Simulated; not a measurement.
# LiBe, PBE: a self-consistent calculation at fixed positions

Program: an electronic-structure code (development build), plane waves with its own PAW datasets. The cell is a known structure type with other elements put in, at an estimated volume. It was generated, and needn't be a real material.

## Input

Lengths are in Å, energies in eV and positions fractional. Keys for the starting density, mixing and convergence are left out.

```yaml
crystal:
  lattice:
    - [0.0, 2.131117, 2.131117]
    - [2.131117, 0.0, 2.131117]
    - [2.131117, 2.131117, 0.0]
  atoms:
    - { symbol: Li, position: [0.0, 0.0, 0.0] }
    - { symbol: Be, position: [0.5, 0.5, 0.5] }
kpoints:
  mp_grid: { grid: [7, 7, 7], shift: [0.0, 0.0, 0.0] }
magnetization:
  spin_polarized: false
scf:
  occupations: { method: fermi_dirac }
  lower_state_search: "off"
hamiltonian:
  pseudopotentials: { kind: paw }
  xc: pbe
basis:
  ecutwfc: 420
```

## Result

- Free energy: -295.5819 eV per cell, -147.7909 eV per atom (its zero depends on the PAW datasets)
- Energy extrapolated to zero smearing: -295.5764 eV per cell
- Valence electrons: 5
- k-points at the start of the run: 20
- Spin: not polarised

Electrons near each atom are the smooth valence density's integral over a sphere (radii in Å: Li 1.40, Be 1.31). The spheres may overlap, only waves up to 11 Å⁻¹ are summed, and the values aren't ionic charges.

| Atom | Electrons |
|---|---|
| Li 1 | 3.54 |
| Be 2 | 1.71 |

Long-wave Fourier components of the smooth valence density, as its integral over the cell times exp(-iG·r), in electrons:

| h k l | d, Å | Re | Im |
|---|---|---|---|
| 0 0 1 | 2.461 | 1.46 | 0.00 |
| 0 1 0 | 2.461 | 1.46 | 0.00 |
| 1 0 0 | 2.461 | 1.46 | 0.00 |
| 1 1 1 | 2.461 | 1.46 | 0.00 |
| 0 1 1 | 2.131 | 1.54 | 0.00 |
| 1 0 1 | 2.131 | 1.54 | 0.00 |
| 1 1 0 | 2.131 | 1.54 | 0.00 |
| 0 1 -1 | 1.507 | 1.19 | 0.00 |
| 1 0 -1 | 1.507 | 1.19 | 0.00 |
| 1 1 2 | 1.507 | 1.19 | 0.00 |
| 1 2 1 | 1.507 | 1.19 | 0.00 |
| 1 -1 0 | 1.507 | 1.19 | 0.00 |
| 2 1 1 | 1.507 | 1.19 | 0.00 |
| 0 1 2 | 1.285 | 1.09 | 0.00 |

This state isn't known to be the ground state.
